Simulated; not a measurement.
# NiP, PBE +U: a self-consistent calculation at fixed positions

Program: an electronic-structure code (development build), plane waves with its own PAW datasets. The cell is a known structure type with other elements put in, at an estimated volume. It was generated, and needn't be a real material.

## Input

Lengths are in Å, energies in eV and positions fractional. Keys for the starting density, mixing and convergence are left out.

```yaml
crystal:
  lattice:
    - [0.0, 2.49522097, 2.49522097]
    - [2.49522097, 0.0, 2.49522097]
    - [2.49522097, 2.49522097, 0.0]
  symmetry: { detect: false, time_reversal: true }
  atoms:
    - { symbol: Ni, position: [0.0, 0.0, 0.0], spin: 3.0 }
    - { symbol: P, position: [0.5, 0.5, 0.5] }
kpoints:
  mp_grid: { grid: [6, 6, 6], shift: [0.0, 0.0, 0.0] }
magnetization:
  spin_polarized: true
scf:
  occupations: { method: gaussian, width: 0.0224 }
hamiltonian:
  pseudopotentials: { kind: paw }
  xc: pbe
  hubbard:
    projectors: all-electron-ortho-atomic
    sites: [{ species: Ni, l: d, u_eff: 2.35 }]
basis:
  ecutwfc: 420
```

## Result

- Free energy: -6594.1768 eV per cell, -3297.0884 eV per atom (its zero depends on the PAW datasets)
- Energy extrapolated to zero smearing: -6594.1763 eV per cell
- Valence electrons: 23
- k-points at the start of the run: 112
- Spin: collinear
- Total spin moment of the cell: about -0.4 μB

Electrons near each atom are the smooth valence density's integral over a sphere (radii in Å: Ni 1.38, P 1.39). The spheres may overlap, only waves up to 11 Å⁻¹ are summed, and the values aren't ionic charges. The spin moments are the program's own, from other spheres that don't overlap.

| Atom | Electrons | Spin moment, μB |
|---|---|---|
| Ni 1 | 17.60 | -0.38 |
| P 2 | 4.36 | 0.00 |

Eigenvalues of the Hubbard occupation matrices (spin up; spin down):

- Ni 1 3d: 0.67 0.67 0.97 0.97 0.97; 0.84 0.84 0.97 0.97 0.97

Long-wave Fourier components of the smooth valence density, as the integral over the cell of the density times exp(-iG·r), in electrons:

| h k l | d, Å | Re | Im |
|---|---|---|---|
| 0 0 1 | 2.881 | 11.8 | 0.00 |
| 0 1 0 | 2.881 | 11.8 | 0.00 |
| 1 0 0 | 2.881 | 11.8 | 0.00 |
| 1 1 1 | 2.881 | 11.8 | 0.00 |
| 0 1 1 | 2.495 | 13.3 | 0.00 |
| 1 0 1 | 2.495 | 13.3 | 0.00 |
| 1 1 0 | 2.495 | 13.3 | 0.00 |
| 0 1 -1 | 1.764 | 9.41 | 0.00 |
| 1 0 -1 | 1.764 | 9.41 | 0.00 |
| 1 1 2 | 1.764 | 9.41 | 0.00 |
| 1 2 1 | 1.764 | 9.41 | 0.00 |
| 1 -1 0 | 1.764 | 9.41 | 0.00 |
| 2 1 1 | 1.764 | 9.41 | 0.00 |
| 0 1 2 | 1.505 | 8.05 | 0.00 |

This state isn't known to be the ground state.
